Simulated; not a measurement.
# AgF11CrFe2, a composed functional: a self-consistent calculation at fixed positions

Program: an electronic-structure code (development build), plane waves with its own PAW datasets. The cell is a known structure type with other elements put in, at an estimated volume. It was generated, and needn't be a real material.

## Input

Lengths are in Å, energies in eV and positions fractional. Keys for the starting density, mixing and convergence are left out.

```yaml
crystal:
  lattice:
    - [4.53593204, 3.391156, 0.0]
    - [4.53593204, -3.391156, 0.0]
    - [3.28555489, 0.0, -6.8177515]
  atoms:
    - { symbol: Ag, position: [0.0, 0.0, 0.0] }
    - { symbol: F, position: [0.233, 0.8, 0.6902] }
    - { symbol: F, position: [0.2, 0.767, 0.3098] }
    - { symbol: F, position: [0.767, 0.2, 0.3098] }
    - { symbol: F, position: [0.8, 0.233, 0.6902] }
    - { symbol: Cr, position: [0.0, 0.0, 0.5] }
    - { symbol: F, position: [0.2777, 0.2777, 0.8882] }
    - { symbol: F, position: [0.7223, 0.7223, 0.1118] }
    - { symbol: F, position: [0.3369, 0.6631, 0.0] }
    - { symbol: F, position: [0.6631, 0.3369, 0.0] }
    - { symbol: Fe, position: [0.5068, 0.5068, 0.7637] }
    - { symbol: Fe, position: [0.4932, 0.4932, 0.2363] }
    - { symbol: F, position: [0.2556, 0.2556, 0.3457] }
    - { symbol: F, position: [0.7444, 0.7444, 0.6543] }
    - { symbol: F, position: [0.5, 0.5, 0.5] }
kpoints:
  mp_grid: { grid: [4, 4, 3], shift: [0.0, 0.0, 0.0] }
magnetization:
  spin_polarized: false
scf:
  occupations: { method: gaussian, width: 0.0202 }
  lower_state_search: "off"
hamiltonian:
  pseudopotentials: { kind: paw }
  xc:
    exchange: { pbe: { weight: 1.0, kappa: 0.583, mu: 0.1248 } }
    correlation: pbe
basis:
  ecutwfc: 420
```

## Result

- Free energy: -28518.8146 eV per cell, -1901.2543 eV per atom (its zero depends on the PAW datasets)
- Energy extrapolated to zero smearing: -28518.8116 eV per cell
- Valence electrons: 142
- k-points at the start of the run: 17
- Spin: not polarised

Electrons near each atom are the smooth valence density's integral over a sphere (radii in Å: Ag 1.40, F 0.96, Cr 1.40, Fe 1.40). The spheres may overlap, only waves up to 11 Å⁻¹ are summed, and the values aren't ionic charges.

| Atom | Electrons |
|---|---|
| Ag 1 | 17.71 |
| F 2 | 6.62 |
| F 3 | 6.62 |
| F 4 | 6.62 |
| F 5 | 6.62 |
| Cr 6 | 12.92 |
| F 7 | 6.63 |
| F 8 | 6.63 |
| F 9 | 6.62 |
| F 10 | 6.62 |
| Fe 11 | 15.98 |
| Fe 12 | 15.98 |
| F 13 | 6.63 |
| F 14 | 6.63 |
| F 15 | 6.63 |

Long-wave Fourier components of the smooth valence density, as its integral over the cell times exp(-iG·r), in electrons:

| h k l | d, Å | Re | Im |
|---|---|---|---|
| 0 0 1 | 6.818 | 6.82 | 0.00 |
| 0 1 0 | 5.219 | -10.2 | 0.00 |
| 1 0 0 | 5.219 | -10.2 | 0.00 |
| 0 1 1 | 4.843 | -4.41 | 0.00 |
| 1 0 1 | 4.843 | -4.41 | 0.00 |
| 1 1 1 | 4.462 | 6.81 | 0.00 |
| 1 1 0 | 4.086 | 69.3 | 0.00 |
| 0 1 -1 | 3.681 | 1.29 | 0.00 |
| 1 0 -1 | 3.681 | 1.29 | 0.00 |
| 1 1 2 | 3.458 | -4.28 | 0.00 |
| 0 0 2 | 3.409 | -1.74 | 0.00 |
| 1 -1 0 | 3.391 | 49.6 | 0.00 |
| 0 1 2 | 3.304 | 51.9 | 0.00 |
| 1 0 2 | 3.304 | 51.9 | 0.00 |

This state isn't known to be the ground state.
